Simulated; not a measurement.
# Sr8F15N, PBEsol: a self-consistent calculation at fixed positions

Program: an electronic-structure code (development build), plane waves with its own PAW datasets. The cell is a crystal's, with a point defect. It was generated, and needn't be a real material.

## Input

Lengths are in Å, energies in eV and positions fractional. Keys for the starting density, mixing and convergence are left out.

```yaml
crystal:
  lattice:
    - [0.0, 5.85327066, 5.85327066]
    - [5.85327066, 0.0, 5.85327066]
    - [5.85327066, 5.85327066, 0.0]
  atoms:
    - { symbol: Sr, position: [0.004378123, 0.004378123, 0.004378123] }
    - { symbol: Sr, position: [0.004378123, 0.004378123, 0.486865632] }
    - { symbol: Sr, position: [0.004378123, 0.486865632, 0.004378123] }
    - { symbol: Sr, position: [0.0, 0.5, 0.5] }
    - { symbol: Sr, position: [0.486865632, 0.004378123, 0.004378123] }
    - { symbol: Sr, position: [0.5, 0.0, 0.5] }
    - { symbol: Sr, position: [0.5, 0.5, 0.0] }
    - { symbol: Sr, position: [0.5, 0.5, 0.5] }
    - { symbol: F, position: [0.125, 0.125, 0.125] }
    - { symbol: F, position: [0.125, 0.125, 0.625] }
    - { symbol: F, position: [0.125, 0.625, 0.125] }
    - { symbol: F, position: [0.125, 0.625, 0.625] }
    - { symbol: F, position: [0.625, 0.125, 0.125] }
    - { symbol: F, position: [0.625, 0.125, 0.625] }
    - { symbol: F, position: [0.625, 0.625, 0.125] }
    - { symbol: F, position: [0.625, 0.625, 0.625] }
    - { symbol: F, position: [0.375, 0.375, 0.375] }
    - { symbol: F, position: [0.375, 0.375, 0.875] }
    - { symbol: F, position: [0.375, 0.875, 0.375] }
    - { symbol: F, position: [0.375, 0.875, 0.875] }
    - { symbol: F, position: [0.875, 0.375, 0.375] }
    - { symbol: F, position: [0.875, 0.375, 0.875] }
    - { symbol: F, position: [0.875, 0.875, 0.375] }
    - { symbol: "N", position: [0.875, 0.875, 0.875], spin: 2.0 }
kpoints:
  mp_grid: { grid: [3, 3, 3], shift: [0.0, 0.0, 0.0] }
magnetization:
  spin_polarized: true
scf:
  occupations: { method: fermi_dirac }
hamiltonian:
  pseudopotentials: { kind: paw }
  xc: pbesol
basis:
  ecutwfc: 420
```

## Result

- Free energy: -40366.7554 eV per cell, -1681.9481 eV per atom (its zero depends on the PAW datasets)
- Energy extrapolated to zero smearing: -40366.7107 eV per cell
- Valence electrons: 190
- k-points at the start of the run: 14 (the crystal's symmetry wasn't imposed)
- Spin: collinear
- Total spin moment of the cell: about 2.0 μB

Electrons near each atom are the smooth valence density's integral over a sphere (radii in Å: Sr 1.40, F 0.96, N 1.02). The spheres may overlap, only waves up to 11 Å⁻¹ are summed, and the values aren't ionic charges. The spin moments are the program's own, from other spheres that don't overlap.

| Atom | Electrons | Spin moment, μB |
|---|---|---|
| Sr 1 | 8.07 | 0.01 |
| Sr 2 | 8.07 | 0.01 |
| Sr 3 | 8.07 | 0.01 |
| Sr 4 | 8.04 | 0.00 |
| Sr 5 | 8.07 | 0.01 |
| Sr 6 | 8.04 | 0.00 |
| Sr 7 | 8.04 | 0.00 |
| Sr 8 | 8.04 | 0.00 |
| F 9 | 6.73 | 0.01 |
| F 10 | 6.69 | 0.02 |
| F 11 | 6.69 | 0.02 |
| F 12 | 6.70 | 0.00 |
| F 13 | 6.70 | 0.00 |
| F 14 | 6.69 | 0.02 |
| F 15 | 6.69 | 0.02 |
| F 16 | 6.70 | 0.00 |
| F 17 | 6.70 | 0.00 |
| F 18 | 6.71 | 0.00 |
| F 19 | 6.71 | 0.00 |
| F 20 | 6.71 | 0.00 |
| F 21 | 6.71 | 0.00 |
| F 22 | 6.71 | 0.00 |
| F 23 | 6.71 | 0.00 |
| N 24 | 4.39 | 1.62 |

Long-wave Fourier components of the smooth valence density, as its integral over the cell times exp(-iG·r), in electrons:

| h k l | d, Å | Re | Im |
|---|---|---|---|
| 0 0 1 | 6.759 | -1.45 | -2.76 |
| 0 1 0 | 6.759 | -1.45 | -2.76 |
| 1 0 0 | 6.759 | -1.45 | -2.76 |
| 1 1 1 | 6.759 | 1.45 | -2.76 |
| 0 1 1 | 5.853 | 0.00 | -3.79 |
| 1 0 1 | 5.853 | 0.00 | -3.69 |
| 1 1 0 | 5.853 | 0.00 | -3.69 |
| 1 2 1 | 4.139 | 2.13 | 0.00 |
| 2 1 1 | 4.139 | 2.01 | 0.00 |
| 0 1 -1 | 4.139 | -2.01 | 0.00 |
| 1 0 -1 | 4.139 | -2.13 | 0.00 |
| 1 1 2 | 4.139 | 2.13 | 0.00 |
| 1 -1 0 | 4.139 | -2.13 | 0.00 |
| 0 1 2 | 3.530 | 1.54 | -1.93 |

This state isn't known to be the ground state.
